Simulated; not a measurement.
# Ba2Sb4, a composed functional: a self-consistent calculation at fixed positions

Program: an electronic-structure code (development build), plane waves with its own PAW datasets. The cell is a slab in vacuum. It was generated, and needn't be a real material.

## Input

Lengths are in Å, energies in eV and positions fractional. Keys for the starting density, mixing and convergence are left out.

```yaml
crystal:
  lattice:
    - [4.418165, 0.0, 0.0]
    - [-0.077467, 9.424893, 0.0]
    - [0.0, 0.0, 20.87752157]
  atoms:
    - { symbol: Ba, position: [0.241702, 0.237978, 0.50938769] }
    - { symbol: Ba, position: [0.710554, 0.635484, 0.52702073] }
    - { symbol: Sb, position: [0.214325, 0.935809, 0.59286355] }
    - { symbol: Sb, position: [0.801858, 0.950624, 0.45688669] }
    - { symbol: Sb, position: [0.214782, 0.577422, 0.41695832] }
    - { symbol: Sb, position: [0.664391, 0.395597, 0.40713645] }
kpoints:
  mp_grid: { grid: [4, 2, 1], shift: [0.5, 0.5, 0.0] }
magnetization:
  spin_polarized: false
scf:
  occupations: { method: gaussian, width: 0.0403 }
  lower_state_search: "off"
hamiltonian:
  pseudopotentials: { kind: paw }
  xc: { exchange: { rpw86: 0.39, pbe: 0.61 }, correlation: lda }
efield:
  axis: 3
  dipole_correction: true
basis:
  ecutwfc: 420
```

## Result

- Free energy: -38321.0593 eV per cell, -6386.8432 eV per atom (its zero depends on the PAW datasets)
- Energy extrapolated to zero smearing: -38321.0523 eV per cell
- Valence electrons: 80
- k-points at the start of the run: 4
- Spin: not polarised

Electrons near each atom are the smooth valence density's integral over a sphere (radii in Å: Ba 1.40, Sb 1.40). The spheres may overlap, only waves up to 11 Å⁻¹ are summed, and the values aren't ionic charges.

| Atom | Electrons |
|---|---|
| Ba 1 | 7.41 |
| Ba 2 | 7.44 |
| Sb 3 | 12.98 |
| Sb 4 | 12.98 |
| Sb 5 | 13.22 |
| Sb 6 | 13.22 |

Long-wave Fourier components of the smooth valence density, as the integral over the cell of the density times exp(-iG·r), in electrons:

| h k l | d, Å | Re | Im |
|---|---|---|---|
| 0 0 1 | 20.878 | -71.0 | -9.21 |
| 0 0 2 | 10.439 | 47.8 | 15.7 |
| 0 1 0 | 9.425 | -2.11 | 5.82 |
| 0 1 1 | 8.590 | -2.83 | 9.83 |
| 0 1 -1 | 8.590 | 5.09 | -20.2 |
| 0 1 2 | 6.995 | 7.34 | -20.0 |
| 0 1 -2 | 6.995 | -4.62 | 26.7 |
| 0 0 3 | 6.959 | -19.2 | -17.9 |
| 0 1 3 | 5.598 | -9.44 | 20.8 |
| 0 1 -3 | 5.598 | 0.93 | -22.6 |
| 0 0 4 | 5.219 | -5.27 | 15.9 |
| 0 2 0 | 4.712 | 20.5 | 9.89 |
| 0 2 1 | 4.597 | -17.6 | -11.3 |
| 0 2 -1 | 4.597 | -17.1 | -4.26 |

This state isn't known to be the ground state.
